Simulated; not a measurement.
# Te3La2, PBE: a self-consistent calculation at fixed positions

Program: an electronic-structure code (development build), plane waves with its own PAW datasets. The cell is a crystal's, with a point defect. It was generated, and needn't be a real material.

## Input

Lengths are in Å, energies in eV and positions fractional. Keys for the starting density, mixing and convergence are left out.

```yaml
crystal:
  lattice:
    - [4.395679, -0.065482, 0.028074]
    - [-0.065482, 4.540526, 0.035587]
    - [0.056542, 0.071673, 9.03552]
  atoms:
    - { symbol: Te, position: [0.391184, 0.472416, 0.001421] }
    - { symbol: Te, position: [0.469976, 0.012955, 0.592899] }
    - { symbol: Te, position: [0.035706, 0.586209, 0.386765] }
    - { symbol: La, position: [0.616721, 0.973397, 0.2579] }
    - { symbol: La, position: [0.038079, 0.50114, 0.758033] }
kpoints:
  mp_grid: { grid: [4, 4, 2], shift: [0.5, 0.5, 0.5] }
magnetization:
  spin_polarized: false
scf:
  occupations: { method: fermi_dirac }
  lower_state_search: "off"
hamiltonian:
  pseudopotentials: { kind: paw }
  xc: pbe
basis:
  ecutwfc: 420
```

## Result

- Free energy: -33446.0026 eV per cell, -6689.2005 eV per atom (its zero depends on the PAW datasets)
- Energy extrapolated to zero smearing: -33446.0010 eV per cell
- Valence electrons: 70
- k-points at the start of the run: 16
- Spin: not polarised

Electrons near each atom are the smooth valence density's integral over a sphere (radii in Å: Te 1.40, La 1.40). The spheres may overlap, only waves up to 11 Å⁻¹ are summed, and the values aren't ionic charges.

| Atom | Electrons |
|---|---|
| Te 1 | 14.28 |
| Te 2 | 14.17 |
| Te 3 | 14.25 |
| La 4 | 8.22 |
| La 5 | 8.23 |

Long-wave Fourier components of the smooth valence density, as its integral over the cell times exp(-iG·r), in electrons:

| h k l | d, Å | Re | Im |
|---|---|---|---|
| 0 0 1 | 9.034 | -8.91 | -1.65 |
| 0 1 0 | 4.539 | -10.8 | 4.44 |
| 0 0 2 | 4.517 | 5.88 | 2.00 |
| 1 0 0 | 4.394 | -8.25 | -10.0 |
| 0 1 1 | 4.082 | -8.96 | -4.65 |
| 0 1 -1 | 4.030 | -19.8 | -7.17 |
| 1 0 1 | 3.972 | -2.81 | -7.58 |
| 1 0 -1 | 3.931 | -12.3 | -0.23 |
| 0 1 2 | 3.228 | -13.2 | -19.6 |
| 1 -1 0 | 3.204 | -17.5 | 3.58 |
| 0 1 -2 | 3.176 | -1.10 | 15.2 |
| 1 0 2 | 3.170 | -10.8 | 9.40 |
| 1 0 -2 | 3.129 | -11.1 | -27.5 |
| 1 1 0 | 3.111 | -18.1 | 16.4 |

This state isn't known to be the ground state.
